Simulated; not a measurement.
# Na10S2Co2O4, LDA: a self-consistent calculation at fixed positions

Program: an electronic-structure code (development build), plane waves with its own PAW datasets. The cell is disordered. It was generated, and needn't be a real material.

## Input

Lengths are in Å, energies in eV and positions fractional. Keys for the starting density, mixing and convergence are left out.

```yaml
crystal:
  lattice:
    - [7.325844, 0.658517, -0.357908]
    - [1.421454, 7.134724, 0.045867]
    - [-0.115832, -2.262343, 7.557386]
  atoms:
    - { symbol: Na, position: [0.2258, 0.390684, 0.480028], spin: 0.0 }
    - { symbol: Na, position: [0.241927, 0.775761, 0.094955], spin: 0.0 }
    - { symbol: S, position: [0.546269, 0.715088, 0.890118], spin: 0.0 }
    - { symbol: S, position: [0.078684, 0.537572, 0.827287], spin: 0.0 }
    - { symbol: Na, position: [0.830636, 0.44989, 0.018227], spin: 0.0 }
    - { symbol: Na, position: [0.423279, 0.951706, 0.457803], spin: 0.0 }
    - { symbol: Na, position: [0.866507, 0.813424, 0.424029], spin: 0.0 }
    - { symbol: Na, position: [0.964704, 0.207742, 0.635654], spin: 0.0 }
    - { symbol: Na, position: [0.52984, 0.493902, 0.296141], spin: 0.0 }
    - { symbol: Na, position: [0.210024, 0.812551, 0.706371], spin: 0.0 }
    - { symbol: Na, position: [0.884773, 0.127718, 0.22698], spin: 0.0 }
    - { symbol: Na, position: [0.303936, 0.199488, 0.939788], spin: 0.0 }
    - { symbol: Co, position: [0.742795, 0.596136, 0.621753], spin: 3.0 }
    - { symbol: Co, position: [0.531451, 0.36037, 0.768106], spin: 3.0 }
    - { symbol: O, position: [0.707561, 0.918681, 0.005632], spin: 0.0 }
    - { symbol: O, position: [0.128258, 0.463668, 0.192059], spin: 0.0 }
    - { symbol: O, position: [0.688496, 0.144507, 0.926827], spin: 0.0 }
    - { symbol: O, position: [0.500136, 0.107525, 0.196706], spin: 0.0 }
kpoints:
  mp_grid: { grid: [3, 3, 3], shift: [0.0, 0.0, 0.0] }
magnetization:
  spin_polarized: true
scf:
  occupations: { method: fermi_dirac }
hamiltonian:
  pseudopotentials: { kind: paw }
  xc: lda
basis:
  ecutwfc: 420
```

## Result

- Free energy: -28739.9837 eV per cell, -1596.6658 eV per atom (its zero depends on the PAW datasets)
- Energy extrapolated to zero smearing: -28739.7466 eV per cell
- Valence electrons: 160
- k-points at the start of the run: 14
- Spin: collinear
- Total spin moment of the cell: about 3.1 μB

Electrons near each atom are the smooth valence density's integral over a sphere (radii in Å: Na 1.40, S 1.32, Co 1.39, O 0.95). The spheres may overlap, only waves up to 11 Å⁻¹ are summed, and the values aren't ionic charges. The spin moments are the program's own, from other spheres that don't overlap.

| Atom | Electrons | Spin moment, μB |
|---|---|---|
| Na 1 | 8.30 | 0.00 |
| Na 2 | 8.26 | 0.00 |
| S 3 | 5.18 | 0.04 |
| S 4 | 5.14 | 0.07 |
| Na 5 | 8.32 | 0.00 |
| Na 6 | 8.25 | 0.00 |
| Na 7 | 8.24 | 0.00 |
| Na 8 | 8.34 | 0.00 |
| Na 9 | 8.23 | 0.00 |
| Na 10 | 8.30 | 0.00 |
| Na 11 | 8.22 | 0.00 |
| Na 12 | 8.29 | 0.00 |
| Co 13 | 16.03 | 1.89 |
| Co 14 | 16.01 | 1.84 |
| O 15 | 5.26 | -0.43 |
| O 16 | 5.36 | 0.06 |
| O 17 | 5.32 | 0.06 |
| O 18 | 5.29 | -0.54 |

Long-wave Fourier components of the smooth valence density, as its integral over the cell times exp(-iG·r), in electrons:

| h k l | d, Å | Re | Im |
|---|---|---|---|
| 0 0 1 | 7.578 | 2.05 | 15.0 |
| 1 0 0 | 7.065 | -12.8 | 10.9 |
| 0 1 0 | 6.730 | -18.7 | -7.73 |
| 0 1 -1 | 5.863 | 2.97 | 5.21 |
| 1 1 0 | 5.699 | 0.19 | -0.86 |
| 1 0 -1 | 5.192 | -0.46 | 5.27 |
| 1 1 -1 | 5.167 | -2.59 | 5.01 |
| 1 0 1 | 5.144 | -12.2 | -8.31 |
| 0 1 1 | 4.477 | 7.43 | -25.5 |
| 1 -1 0 | 4.326 | 1.32 | -11.7 |
| 1 1 1 | 4.119 | 15.6 | 13.9 |
| 1 -1 1 | 4.056 | 0.97 | 8.23 |
| 0 0 2 | 3.789 | -1.90 | -8.16 |
| 0 1 -2 | 3.755 | 5.55 | 5.01 |

This state isn't known to be the ground state.
